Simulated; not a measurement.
# C6RuBa2Ho, revPBE: a self-consistent calculation at fixed positions

Program: an electronic-structure code (development build), plane waves with its own PAW datasets. The cell is a known structure type with other elements put in, at an estimated volume. It was generated, and needn't be a real material.

## Input

Lengths are in Å, energies in eV and positions fractional. Keys for the starting density, mixing and convergence are left out.

```yaml
crystal:
  lattice:
    - [0.0, 4.097946, 4.097946]
    - [4.097946, 0.0, 4.097946]
    - [4.097946, 4.097946, 0.0]
  atoms:
    - { symbol: C, position: [0.7656, 0.2344, 0.2344] }
    - { symbol: C, position: [0.2344, 0.7656, 0.2344] }
    - { symbol: C, position: [0.2344, 0.7656, 0.7656] }
    - { symbol: C, position: [0.7656, 0.2344, 0.7656] }
    - { symbol: C, position: [0.2344, 0.2344, 0.7656] }
    - { symbol: C, position: [0.7656, 0.7656, 0.2344] }
    - { symbol: Ru, position: [0.0, 0.0, 0.0] }
    - { symbol: Ba, position: [0.25, 0.25, 0.25] }
    - { symbol: Ba, position: [0.75, 0.75, 0.75] }
    - { symbol: Ho, position: [0.5, 0.5, 0.5] }
kpoints:
  mp_grid: { grid: [4, 4, 4], shift: [0.0, 0.0, 0.0] }
magnetization:
  spin_polarized: false
scf:
  occupations: { method: fermi_dirac, width: 0.1056 }
  lower_state_search: "off"
hamiltonian:
  pseudopotentials: { kind: paw }
  xc: revpbe
basis:
  ecutwfc: 420
```

## Result

- Free energy: -30618.7667 eV per cell, -3061.8767 eV per atom (its zero depends on the PAW datasets)
- Energy extrapolated to zero smearing: -30618.5509 eV per cell
- Valence electrons: 81
- k-points at the start of the run: 8
- Spin: not polarised

Electrons near each atom are the smooth valence density's integral over a sphere (radii in Å: C 1.06, Ru 1.40, Ba 1.40, Ho 1.40). The spheres may overlap, only waves up to 11 Å⁻¹ are summed, and the values aren't ionic charges.

| Atom | Electrons |
|---|---|
| C 1 | 3.66 |
| C 2 | 3.66 |
| C 3 | 3.66 |
| C 4 | 3.66 |
| C 5 | 3.66 |
| C 6 | 3.66 |
| Ru 7 | 16.70 |
| Ba 8 | 7.53 |
| Ba 9 | 7.53 |
| Ho 10 | 19.91 |

Long-wave Fourier components of the smooth valence density, as its integral over the cell times exp(-iG·r), in electrons:

| h k l | d, Å | Re | Im |
|---|---|---|---|
| 0 0 1 | 4.732 | -2.70 | 0.00 |
| 0 1 0 | 4.732 | -2.70 | 0.00 |
| 1 0 0 | 4.732 | -2.70 | 0.00 |
| 1 1 1 | 4.732 | -2.70 | 0.00 |
| 0 1 1 | 4.098 | 23.4 | 0.00 |
| 1 0 1 | 4.098 | 23.4 | 0.00 |
| 1 1 0 | 4.098 | 23.4 | 0.00 |
| 0 1 -1 | 2.898 | 24.6 | 0.00 |
| 1 0 -1 | 2.898 | 24.6 | 0.00 |
| 1 1 2 | 2.898 | 24.6 | 0.00 |
| 1 2 1 | 2.898 | 24.6 | 0.00 |
| 1 -1 0 | 2.898 | 24.6 | 0.00 |
| 2 1 1 | 2.898 | 24.6 | 0.00 |
| 0 1 2 | 2.471 | -4.10 | 0.00 |

This state isn't known to be the ground state.
